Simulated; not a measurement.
# As8Sr6, RPBE: a self-consistent calculation at fixed positions

Program: an electronic-structure code (development build), plane waves with its own PAW datasets. The cell is strained, with displaced atoms. It was generated, and needn't be a real material.

## Input

Lengths are in Å, energies in eV and positions fractional. Keys for the starting density, mixing and convergence are left out.

```yaml
crystal:
  lattice:
    - [-7.647619, 0.175451, 2.96602]
    - [-0.014616, 0.035723, 5.895708]
    - [-0.197286, 8.894201, 3.001379]
  atoms:
    - { symbol: As, position: [0.791506, 0.868587, 0.999501] }
    - { symbol: As, position: [0.172345, 0.665413, 0.002054] }
    - { symbol: As, position: [0.658454, 0.940245, 0.508321] }
    - { symbol: As, position: [0.3367, 0.091463, 0.504443] }
    - { symbol: As, position: [0.298527, 0.425617, 0.831342] }
    - { symbol: As, position: [0.690465, 0.544688, 0.154592] }
    - { symbol: As, position: [0.17033, 0.954878, 0.360416] }
    - { symbol: As, position: [0.81417, 0.515716, 0.651212] }
    - { symbol: Sr, position: [0.004694, 0.233383, 0.034386] }
    - { symbol: Sr, position: [0.502137, 0.515754, 0.492007] }
    - { symbol: Sr, position: [0.501403, 0.097761, 0.180461] }
    - { symbol: Sr, position: [0.510419, 0.819609, 0.845807] }
    - { symbol: Sr, position: [0.005722, 0.848596, 0.677278] }
    - { symbol: Sr, position: [0.952849, 0.591795, 0.32618] }
kpoints:
  mp_grid: { grid: [3, 4, 2], shift: [0.5, 0.5, 0.5] }
magnetization:
  spin_polarized: false
scf:
  occupations: { method: fermi_dirac, width: 0.0447 }
  lower_state_search: "off"
hamiltonian:
  pseudopotentials: { kind: paw }
  xc: rpbe
basis:
  ecutwfc: 420
```

## Result

- Free energy: -60213.5258 eV per cell, -4300.9661 eV per atom (its zero depends on the PAW datasets)
- Energy extrapolated to zero smearing: -60213.5256 eV per cell
- Valence electrons: 180
- k-points at the start of the run: 12
- Spin: not polarised

Electrons near each atom are the smooth valence density's integral over a sphere (radii in Å: As 1.40, Sr 1.40). The spheres may overlap, only waves up to 11 Å⁻¹ are summed, and the values aren't ionic charges.

| Atom | Electrons |
|---|---|
| As 1 | 14.18 |
| As 2 | 14.09 |
| As 3 | 14.21 |
| As 4 | 14.09 |
| As 5 | 14.16 |
| As 6 | 14.27 |
| As 7 | 14.09 |
| As 8 | 14.16 |
| Sr 9 | 8.08 |
| Sr 10 | 8.08 |
| Sr 11 | 8.08 |
| Sr 12 | 8.06 |
| Sr 13 | 8.10 |
| Sr 14 | 8.07 |

Long-wave Fourier components of the smooth valence density, as the integral over the cell of the density times exp(-iG·r), in electrons:

| h k l | d, Å | Re | Im |
|---|---|---|---|
| 0 0 1 | 8.870 | -1.81 | -0.68 |
| 1 0 0 | 7.635 | -2.13 | 3.86 |
| 1 0 1 | 5.911 | 16.5 | 0.55 |
| 1 0 -1 | 5.670 | 8.88 | 2.57 |
| 1 1 1 | 5.300 | -6.36 | 16.3 |
| 0 1 0 | 5.252 | 1.15 | 27.0 |
| 0 1 1 | 5.240 | -23.4 | -3.65 |
| 1 1 0 | 5.222 | -24.6 | 0.58 |
| 0 0 2 | 4.435 | 30.0 | -3.56 |
| 1 1 2 | 4.084 | -21.7 | 20.5 |
| 0 1 -1 | 4.032 | -18.0 | 20.4 |
| 0 1 2 | 4.016 | 21.9 | 20.9 |
| 1 1 -1 | 3.979 | 23.9 | 23.2 |
| 1 0 2 | 3.907 | 33.7 | -1.30 |

This state isn't known to be the ground state.
